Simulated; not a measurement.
# Cd2Sb2Ta, HSE06: a self-consistent calculation at fixed positions

Program: an electronic-structure code (development build), plane waves with its own PAW datasets. The cell is a known structure type with other elements put in, at an estimated volume. It was generated, and needn't be a real material.

## Input

Lengths are in Å, energies in eV and positions fractional. Keys for the starting density, mixing and convergence are left out.

```yaml
crystal:
  lattice:
    - [2.28065, 3.9502, 0.0]
    - [-2.28065, 3.9502, 0.0]
    - [0.0, 0.0, 7.453689]
  atoms:
    - { symbol: Cd, position: [0.3333, 0.3334, 0.6297] }
    - { symbol: Cd, position: [0.6667, 0.6666, 0.3703] }
    - { symbol: Sb, position: [0.3333, 0.3334, 0.2387] }
    - { symbol: Sb, position: [0.6667, 0.6666, 0.7613] }
    - { symbol: Ta, position: [0.0, 0.0, 0.0] }
kpoints:
  mp_grid: { grid: [3, 3, 1], shift: [0, 0, 0] }
magnetization:
  spin_polarized: false
scf:
  occupations: { method: gaussian, width: 0.0528 }
hamiltonian:
  pseudopotentials: { kind: paw }
  xc: hse06
basis:
  ecutwfc: 420
```

## Result

The hybrid ran on the mesh above. Its free energy and density were then corrected to a 5×5×3 mesh, by adding the change that a PBE run showed between the two meshes.

- Free energy: -39423.1753 eV per cell, -7884.6351 eV per atom (its zero depends on the PAW datasets)
- Valence electrons: 83
- k-points at the start of the run: 4
- Spin: not polarised

Electrons near each atom are the smooth valence density's integral over a sphere (radii in Å: Cd 1.40, Sb 1.40, Ta 1.40). The spheres may overlap, only waves up to 11 Å⁻¹ are summed, and the values aren't ionic charges.

| Atom | Electrons |
|---|---|
| Cd 1 | 18.77 |
| Cd 2 | 18.77 |
| Sb 3 | 13.17 |
| Sb 4 | 13.17 |
| Ta 5 | 10.68 |

Long-wave Fourier components of the smooth valence density, as its integral over the cell times exp(-iG·r), in electrons:

| h k l | d, Å | Re | Im |
|---|---|---|---|
| 0 0 1 | 7.454 | -12.1 | 0.00 |
| 0 1 0 | 3.950 | -18.1 | 0.00 |
| 1 1 0 | 3.950 | -18.0 | 0.00 |
| 1 0 0 | 3.950 | -18.0 | 0.00 |
| 0 0 2 | 3.727 | -14.5 | 0.00 |
| 0 1 1 | 3.490 | 18.2 | 0.00 |
| 0 1 -1 | 3.490 | 15.5 | 0.00 |
| 1 1 1 | 3.490 | 15.6 | 0.00 |
| 1 1 -1 | 3.490 | 18.3 | 0.00 |
| 1 0 1 | 3.490 | 18.3 | 0.00 |
| 1 0 -1 | 3.490 | 15.6 | 0.00 |
| 0 1 2 | 2.711 | -9.34 | 0.00 |
| 0 1 -2 | 2.711 | 37.8 | 0.00 |
| 1 1 2 | 2.711 | 37.8 | 0.00 |

This state isn't known to be the ground state.
